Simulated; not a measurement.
# Tl4Y2S6, a composed functional: a self-consistent calculation at fixed positions

Program: an electronic-structure code (development build), plane waves with its own PAW datasets. The cell is a known structure type with other elements put in, at an estimated volume. It was generated, and needn't be a real material.

## Input

Lengths are in Å, energies in eV and positions fractional. Keys for the starting density, mixing and convergence are left out.

```yaml
crystal:
  lattice:
    - [8.051442, 0.0, 0.0]
    - [0.0, 3.829569, 0.0]
    - [-1.359863, 0.0, 10.362701]
  atoms:
    - { symbol: Tl, position: [0.06374, 0.25, 0.66029] }
    - { symbol: Tl, position: [0.93626, 0.75, 0.33971] }
    - { symbol: Tl, position: [0.75009, 0.25, 0.00227] }
    - { symbol: Tl, position: [0.24991, 0.75, 0.99773] }
    - { symbol: "Y", position: [0.41111, 0.25, 0.33548] }
    - { symbol: "Y", position: [0.58889, 0.75, 0.66452] }
    - { symbol: S, position: [0.1362, 0.25, 0.1927] }
    - { symbol: S, position: [0.8638, 0.75, 0.8073] }
    - { symbol: S, position: [0.4565, 0.25, 0.7868] }
    - { symbol: S, position: [0.5435, 0.75, 0.2132] }
    - { symbol: S, position: [0.6888, 0.25, 0.51506] }
    - { symbol: S, position: [0.3112, 0.75, 0.48494] }
kpoints:
  mp_grid: { grid: [3, 5, 2], shift: [0.0, 0.0, 0.0] }
magnetization:
  spin_polarized: false
scf:
  occupations: { method: fermi_dirac }
  lower_state_search: "off"
hamiltonian:
  pseudopotentials: { kind: paw }
  xc: { exchange: r2scan, correlation: pbesol }
basis:
  ecutwfc: 500
```

## Result

- Free energy: -59089.9195 eV per cell, -4924.1600 eV per atom (its zero depends on the PAW datasets)
- Energy extrapolated to zero smearing: -59089.8053 eV per cell
- Valence electrons: 110
- k-points at the start of the run: 12
- Spin: not polarised

Electrons near each atom are the smooth valence density's integral over a sphere (radii in Å: Tl 1.40, Y 1.40, S 1.32). The spheres may overlap, only waves up to 11 Å⁻¹ are summed, and the values aren't ionic charges.

| Atom | Electrons |
|---|---|
| Tl 1 | 11.12 |
| Tl 2 | 11.12 |
| Tl 3 | 11.12 |
| Tl 4 | 11.12 |
| Y 5 | 9.01 |
| Y 6 | 9.01 |
| S 7 | 5.31 |
| S 8 | 5.31 |
| S 9 | 5.36 |
| S 10 | 5.36 |
| S 11 | 5.40 |
| S 12 | 5.40 |

Long-wave Fourier components of the smooth valence density, as its integral over the cell times exp(-iG·r), in electrons:

| h k l | d, Å | Re | Im |
|---|---|---|---|
| 0 0 1 | 10.363 | -3.71 | 0.00 |
| 1 0 0 | 7.983 | -2.27 | 0.00 |
| 1 0 -1 | 6.764 | 7.10 | 0.00 |
| 1 0 1 | 5.960 | -4.99 | 0.00 |
| 0 0 2 | 5.181 | -2.39 | 0.00 |
| 1 0 -2 | 4.630 | -0.50 | 0.00 |
| 1 0 2 | 4.109 | -2.23 | 0.00 |
| 2 0 0 | 3.991 | 0.55 | 0.00 |
| 2 0 -1 | 3.899 | -30.6 | 0.00 |
| 0 1 1 | 3.592 | 3.75 | 0.00 |
| 0 1 -1 | 3.592 | -3.75 | 0.00 |
| 2 0 1 | 3.572 | -9.04 | 0.00 |
| 0 0 3 | 3.454 | 27.2 | 0.00 |
| 1 1 0 | 3.453 | 2.67 | 0.00 |

This state isn't known to be the ground state.
